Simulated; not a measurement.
# CdP3O6Rb, r2SCAN with spin-orbit coupling: a self-consistent calculation at fixed positions

Program: an electronic-structure code (development build), plane waves with its own PAW datasets. The cell is a known structure type with other elements put in, at an estimated volume. It was generated, and needn't be a real material.

## Input

Lengths are in Å, energies in eV and positions fractional. Keys for the starting density, mixing and convergence are left out.

```yaml
crystal:
  lattice:
    - [4.071729, 2.350811, 3.286097]
    - [-4.071729, 2.350811, 3.286097]
    - [0.0, -4.701633, 3.286097]
  atoms:
    - { symbol: Cd, position: [0.0123, 0.0122, 0.0123] }
    - { symbol: P, position: [0.0294, 0.0757, 0.4633] }
    - { symbol: P, position: [0.4633, 0.0294, 0.0757] }
    - { symbol: P, position: [0.0757, 0.4633, 0.0294] }
    - { symbol: O, position: [0.8367, 0.0636, 0.5892] }
    - { symbol: O, position: [0.5892, 0.8367, 0.0636] }
    - { symbol: O, position: [0.0636, 0.5892, 0.8367] }
    - { symbol: O, position: [0.2325, 0.0682, 0.577] }
    - { symbol: O, position: [0.577, 0.2325, 0.0682] }
    - { symbol: O, position: [0.0682, 0.577, 0.2325] }
    - { symbol: Rb, position: [0.5476, 0.5475, 0.5476] }
kpoints:
  mp_grid: { grid: [3, 3, 3], shift: [0.5, 0.5, 0.5] }
magnetization:
  noncollinear: true
  spin_orbit: true
scf:
  occupations: { method: gaussian, width: 0.0457 }
hamiltonian:
  pseudopotentials: { kind: paw_fr }
  xc: r2scan
basis:
  ecutwfc: 500
```

## Result

- Free energy: -17217.7671 eV per cell, -1565.2516 eV per atom (its zero depends on the PAW datasets)
- Energy extrapolated to zero smearing: -17217.7671 eV per cell
- Valence electrons: 80
- k-points at the start of the run: 14
- Spin: spinor wavefunctions, with every site's spin moment under 0.01 μB

Electrons near each atom are the smooth valence density's integral over a sphere (radii in Å: Cd 1.40, P 1.39, O 0.95, Rb 1.40). The spheres may overlap, only waves up to 11 Å⁻¹ are summed, and the values aren't ionic charges.

| Atom | Electrons |
|---|---|
| Cd 1 | 18.63 |
| P 2 | 9.44 |
| P 3 | 9.44 |
| P 4 | 9.44 |
| O 5 | 6.10 |
| O 6 | 6.10 |
| O 7 | 6.10 |
| O 8 | 6.09 |
| O 9 | 6.09 |
| O 10 | 6.09 |
| Rb 11 | 7.43 |

Long-wave Fourier components of the smooth valence density, as its integral over the cell times exp(-iG·r), in electrons:

| h k l | d, Å | Re | Im |
|---|---|---|---|
| 0 0 1 | 5.736 | 18.3 | -2.24 |
| 0 1 0 | 5.736 | 18.3 | -2.24 |
| 1 0 0 | 5.736 | 18.3 | -2.24 |
| 0 1 -1 | 4.072 | 9.83 | 1.86 |
| 1 0 -1 | 4.072 | 9.83 | -1.85 |
| 1 -1 0 | 4.072 | 9.83 | 1.84 |
| 0 1 1 | 4.040 | 10.7 | 2.06 |
| 1 0 1 | 4.040 | 10.7 | 2.05 |
| 1 1 0 | 4.040 | 10.7 | 2.06 |
| 1 -1 1 | 3.320 | -3.18 | 4.08 |
| 1 -1 -1 | 3.320 | -3.18 | -4.09 |
| 1 1 -1 | 3.320 | -3.18 | 4.09 |
| 1 1 1 | 3.286 | 1.44 | 11.3 |
| 0 0 2 | 2.868 | 23.7 | -16.6 |

This state isn't known to be the ground state.
